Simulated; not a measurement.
# O6Cr2, r2SCAN0: a self-consistent calculation at fixed positions

Program: an electronic-structure code (development build), plane waves with its own PAW datasets. The cell is strained, with displaced atoms. It was generated, and needn't be a real material.

## Input

Lengths are in Å, energies in eV and positions fractional. Keys for the starting density, mixing and convergence are left out.

```yaml
crystal:
  lattice:
    - [2.39914225, 4.2870814, -8.741e-05]
    - [2.40099864, -4.28812035, -0.00013117]
    - [0.00026212, -2.937e-05, -5.75537496]
  atoms:
    - { symbol: O, position: [0.15178994, 0.46519148, 0.75517837] }
    - { symbol: O, position: [0.47395122, 0.14686523, 0.24325814] }
    - { symbol: Cr, position: [0.90922853, 0.10511729, 0.74525037] }
    - { symbol: Cr, position: [0.07819241, 0.88340997, 0.25350772] }
    - { symbol: O, position: [0.88064319, 0.88173631, 0.99865805] }
    - { symbol: O, position: [0.89594391, 0.89795628, 0.49081704] }
    - { symbol: O, position: [0.66469528, 0.21111176, 0.74739776] }
    - { symbol: O, position: [0.20896473, 0.65637591, 0.26033361] }
kpoints:
  mp_grid: { grid: [3, 3, 2], shift: [0, 0, 0] }
magnetization:
  spin_polarized: false
scf:
  occupations: { method: fermi_dirac }
hamiltonian:
  pseudopotentials: { kind: paw }
  xc: r2scan0
basis:
  ecutwfc: 500
```

## Result

The hybrid ran on the mesh above. Its free energy and density were then corrected to a 4×4×3 mesh, by adding the change that an r2SCAN run showed between the two meshes.

- Free energy: -10161.4084 eV per cell, -1270.1761 eV per atom (its zero depends on the PAW datasets)
- Valence electrons: 64
- k-points at the start of the run: 10
- Spin: not polarised

Electrons near each atom are the smooth valence density's integral over a sphere (radii in Å: O 0.95, Cr 1.40). The spheres may overlap, only waves up to 11 Å⁻¹ are summed, and the values aren't ionic charges.

| Atom | Electrons |
|---|---|
| O 1 | 5.76 |
| O 2 | 5.57 |
| Cr 3 | 16.79 |
| Cr 4 | 16.53 |
| O 5 | 5.77 |
| O 6 | 5.87 |
| O 7 | 5.74 |
| O 8 | 5.72 |

Long-wave Fourier components of the smooth valence density, as the integral over the cell of the density times exp(-iG·r), in electrons:

| h k l | d, Å | Re | Im |
|---|---|---|---|
| 0 0 1 | 5.755 | -0.61 | -0.35 |
| 1 -1 0 | 4.288 | 3.43 | 0.47 |
| 0 1 0 | 4.189 | 20.9 | 1.25 |
| 1 0 0 | 4.188 | 22.9 | 1.83 |
| 1 -1 -1 | 3.438 | 24.3 | -0.21 |
| 1 -1 1 | 3.438 | -24.1 | -0.20 |
| 0 1 1 | 3.387 | 17.8 | -3.45 |
| 0 1 -1 | 3.387 | -18.9 | 3.55 |
| 1 0 1 | 3.386 | -16.2 | 3.65 |
| 1 0 -1 | 3.386 | 14.4 | -2.89 |
| 0 0 2 | 2.878 | -26.0 | 0.79 |
| 1 -2 0 | 2.456 | 5.67 | -13.1 |
| 2 -1 0 | 2.455 | 8.82 | 12.8 |
| 1 1 0 | 2.400 | 16.2 | 18.8 |

This state isn't known to be the ground state. Spin polarisation was switched off, and a magnetic state may lie much lower.
